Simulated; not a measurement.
# InKSb2F6, a composed functional: a self-consistent calculation at fixed positions

Program: an electronic-structure code (development build), plane waves with its own PAW datasets. The cell is a known structure type with other elements put in, at an estimated volume. It was generated, and needn't be a real material.

## Input

Lengths are in Å, energies in eV and positions fractional. Keys for the starting density, mixing and convergence are left out.

```yaml
crystal:
  lattice:
    - [0.0, 6.10233, 0.0]
    - [6.10233, 0.0, 0.0]
    - [3.051165, 3.051165, -4.324485]
  atoms:
    - { symbol: In, position: [0.0, 0.0, 0.0] }
    - { symbol: K, position: [0.5, 0.5, 0.0] }
    - { symbol: Sb, position: [0.75, 0.25, 0.5] }
    - { symbol: Sb, position: [0.25, 0.75, 0.5] }
    - { symbol: F, position: [0.261, 0.807, 0.0] }
    - { symbol: F, position: [0.807, 0.739, 0.0] }
    - { symbol: F, position: [0.739, 0.193, 0.0] }
    - { symbol: F, position: [0.193, 0.261, 0.0] }
    - { symbol: F, position: [0.214, 0.214, 0.572] }
    - { symbol: F, position: [0.786, 0.786, 0.428] }
kpoints:
  mp_grid: { grid: [4, 4, 4], shift: [0.0, 0.0, 0.0] }
magnetization:
  spin_polarized: false
scf:
  occupations: { method: fermi_dirac }
  lower_state_search: "off"
hamiltonian:
  pseudopotentials: { kind: paw }
  xc: { exchange: { pbe: 0.52, b88: 0.48 }, correlation: lyp }
basis:
  ecutwfc: 420
```

## Result

- Free energy: -24983.7325 eV per cell, -2498.3732 eV per atom (its zero depends on the PAW datasets)
- Energy extrapolated to zero smearing: -24983.6321 eV per cell
- Valence electrons: 94
- k-points at the start of the run: 14
- Spin: not polarised

Electrons near each atom are the smooth valence density's integral over a sphere (radii in Å: In 1.40, K 1.40, Sb 1.40, F 0.96). The spheres may overlap, only waves up to 11 Å⁻¹ are summed, and the values aren't ionic charges.

| Atom | Electrons |
|---|---|
| In 1 | 12.76 |
| K 2 | 8.04 |
| Sb 3 | 12.69 |
| Sb 4 | 12.69 |
| F 5 | 6.74 |
| F 6 | 6.74 |
| F 7 | 6.74 |
| F 8 | 6.74 |
| F 9 | 6.79 |
| F 10 | 6.79 |

Long-wave Fourier components of the smooth valence density, as its integral over the cell times exp(-iG·r), in electrons:

| h k l | d, Å | Re | Im |
|---|---|---|---|
| 0 1 0 | 4.986 | 9.66 | 0.00 |
| 0 1 1 | 4.986 | 9.66 | 0.00 |
| 1 0 0 | 4.986 | 9.66 | 0.00 |
| 1 0 1 | 4.986 | 9.66 | 0.00 |
| 0 0 1 | 4.324 | 7.70 | 0.00 |
| 1 1 1 | 4.315 | 5.96 | 0.00 |
| 1 -1 0 | 4.315 | 5.96 | 0.00 |
| 1 1 0 | 3.054 | 20.1 | 0.00 |
| 1 1 2 | 3.054 | 20.1 | 0.00 |
| 1 -1 1 | 3.054 | 20.1 | 0.00 |
| 1 -1 -1 | 3.054 | 20.1 | 0.00 |
| 0 2 1 | 3.051 | 22.2 | 0.00 |
| 2 0 1 | 3.051 | 22.2 | 0.00 |
| 0 1 2 | 2.607 | -1.26 | 0.00 |

This state isn't known to be the ground state.
